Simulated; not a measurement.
# NiBr2, r2SCAN: a self-consistent calculation at fixed positions

Program: an electronic-structure code (development build), plane waves with its own PAW datasets. The cell is a known structure type with other elements put in, then strained and with its atoms displaced. It was generated, and needn't be a real material.

## Input

Lengths are in Å, energies in eV and positions fractional. Keys for the starting density, mixing and convergence are left out.

```yaml
crystal:
  lattice:
    - [-0.000612, -1.976405, 3.122711]
    - [1.063372, -1.562987, -3.071486]
    - [5.456611, 1.611032, 3.069029]
  atoms:
    - { symbol: Ni, position: [0.001597, 0.995896, 0.998304] }
    - { symbol: Br, position: [0.759859, 0.281538, 0.754312] }
    - { symbol: Br, position: [0.233314, 0.718165, 0.235908] }
kpoints:
  mp_grid: { grid: [6, 6, 3], shift: [0.0, 0.5, 0.0] }
magnetization:
  spin_polarized: false
scf:
  occupations: { method: fermi_dirac }
  lower_state_search: "off"
hamiltonian:
  pseudopotentials: { kind: paw }
  xc: r2scan
basis:
  ecutwfc: 500
```

## Result

- Free energy: -11431.9116 eV per cell, -3810.6372 eV per atom (its zero depends on the PAW datasets)
- Energy extrapolated to zero smearing: -11431.8132 eV per cell
- Valence electrons: 32
- k-points at the start of the run: 54
- Spin: not polarised

Electrons near each atom are the smooth valence density's integral over a sphere (radii in Å: Ni 1.38, Br 1.40). The spheres may overlap, only waves up to 11 Å⁻¹ are summed, and the values aren't ionic charges.

| Atom | Electrons |
|---|---|
| Ni 1 | 17.25 |
| Br 2 | 6.08 |
| Br 3 | 6.09 |

Long-wave Fourier components of the smooth valence density, as the integral over the cell of the density times exp(-iG·r), in electrons:

| h k l | d, Å | Re | Im |
|---|---|---|---|
| 0 0 1 | 6.150 | 17.2 | 0.20 |
| 1 0 0 | 3.182 | 14.4 | -0.13 |
| 0 1 0 | 3.109 | 12.5 | 0.35 |
| 1 -1 1 | 3.094 | 14.1 | -0.33 |
| 0 0 2 | 3.075 | 7.85 | -0.07 |
| 1 0 1 | 3.038 | 7.89 | -0.30 |
| 1 -1 0 | 2.995 | 7.91 | -0.61 |
| 0 1 -1 | 2.970 | 7.96 | 0.37 |
| 1 0 -1 | 2.652 | 17.0 | -0.30 |
| 0 1 1 | 2.613 | 16.7 | 0.59 |
| 1 -1 2 | 2.579 | 16.6 | 0.14 |
| 1 0 2 | 2.420 | 11.3 | 0.07 |
| 1 -1 -1 | 2.416 | 11.4 | -0.56 |
| 0 1 -2 | 2.382 | 12.2 | 0.04 |

This state isn't known to be the ground state. Spin polarisation was switched off, and a magnetic state may lie much lower.
